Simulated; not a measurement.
# TbGe2Co2, r2SCAN +U: a self-consistent calculation at fixed positions

Program: an electronic-structure code (development build), plane waves with its own PAW datasets. The cell matches entry 1006162 of the Crystallography Open Database, at 1.027 times its volume per atom.

## Input

Lengths are in Å, energies in eV and positions fractional. Keys for the starting density, mixing and convergence are left out.

```yaml
crystal:
  lattice:
    - [-2.00706901, 2.00706901, 5.09711796]
    - [2.00706901, -2.00706901, 5.09711796]
    - [2.00706901, 2.00706901, -5.09711796]
  atoms:
    - { symbol: Tb, position: [0.0, 0.0, 0.0], spin: 6.0 }
    - { symbol: Ge, position: [0.3725, 0.3725, 0.0] }
    - { symbol: Ge, position: [0.6275, 0.6275, 0.0] }
    - { symbol: Co, position: [0.75, 0.25, 0.5], spin: -3.0 }
    - { symbol: Co, position: [0.25, 0.75, 0.5], spin: 3.0 }
kpoints:
  mp_grid: { grid: [5, 5, 6], shift: [0.0, 0.0, 0.5] }
magnetization:
  spin_polarized: true
scf:
  occupations: { method: fermi_dirac, width: 0.041 }
hamiltonian:
  pseudopotentials: { kind: paw }
  xc: r2scan
  hubbard:
    projectors: all-electron-ortho-atomic
    sites: [{ species: Tb, l: f, u_eff: 3.43 }]
basis:
  ecutwfc: 500
```

## Result

- Free energy: -28828.3253 eV per cell, -5765.6651 eV per atom (its zero depends on the PAW datasets)
- Energy extrapolated to zero smearing: -28828.3202 eV per cell
- Valence electrons: 81
- k-points at the start of the run: 75 (the crystal's symmetry wasn't imposed)
- Spin: collinear
- Total spin moment of the cell: about 6.1 μB

Electrons near each atom are the smooth valence density's integral over a sphere (radii in Å: Tb 1.40, Ge 1.40, Co 1.39). The spheres may overlap, only waves up to 11 Å⁻¹ are summed, and the values aren't ionic charges. The spin moments are the program's own, from other spheres that don't overlap.

| Atom | Electrons | Spin moment, μB |
|---|---|---|
| Tb 1 | 16.66 | 6.11 |
| Ge 2 | 13.37 | -0.01 |
| Ge 3 | 13.37 | -0.01 |
| Co 4 | 16.80 | -1.09 |
| Co 5 | 16.80 | 1.03 |

Eigenvalues of the Hubbard occupation matrices (spin up; spin down):

- Tb 1 4f: 1.00 1.00 1.00 1.00 1.00 1.00 1.00; 0.00 0.01 0.01 0.01 0.01 0.01 1.00

Long-wave Fourier components of the smooth valence density, as its integral over the cell times exp(-iG·r), in electrons:

| h k l | d, Å | Re | Im |
|---|---|---|---|
| 1 1 -1 | 5.097 | -15.7 | 0.00 |
| 0 1 0 | 3.735 | -1.78 | 0.01 |
| 0 1 -1 | 3.735 | -1.78 | -0.01 |
| 1 0 0 | 3.735 | -1.78 | -0.01 |
| 1 0 -1 | 3.735 | -1.78 | 0.01 |
| 0 0 1 | 2.838 | 5.12 | 0.00 |
| 1 -1 0 | 2.838 | 5.13 | 0.00 |
| 1 2 -2 | 2.594 | 23.2 | 0.00 |
| 1 2 -1 | 2.594 | 23.2 | 0.00 |
| 2 1 -2 | 2.594 | 23.2 | 0.00 |
| 2 1 -1 | 2.594 | 23.2 | 0.00 |
| 2 2 -2 | 2.549 | 15.2 | 0.00 |
| 0 2 -1 | 2.480 | 31.7 | 0.00 |
| 1 1 0 | 2.480 | 31.7 | 0.00 |

This state isn't known to be the ground state. An open f shell has many self-consistent states, and a run often ends in a higher one.
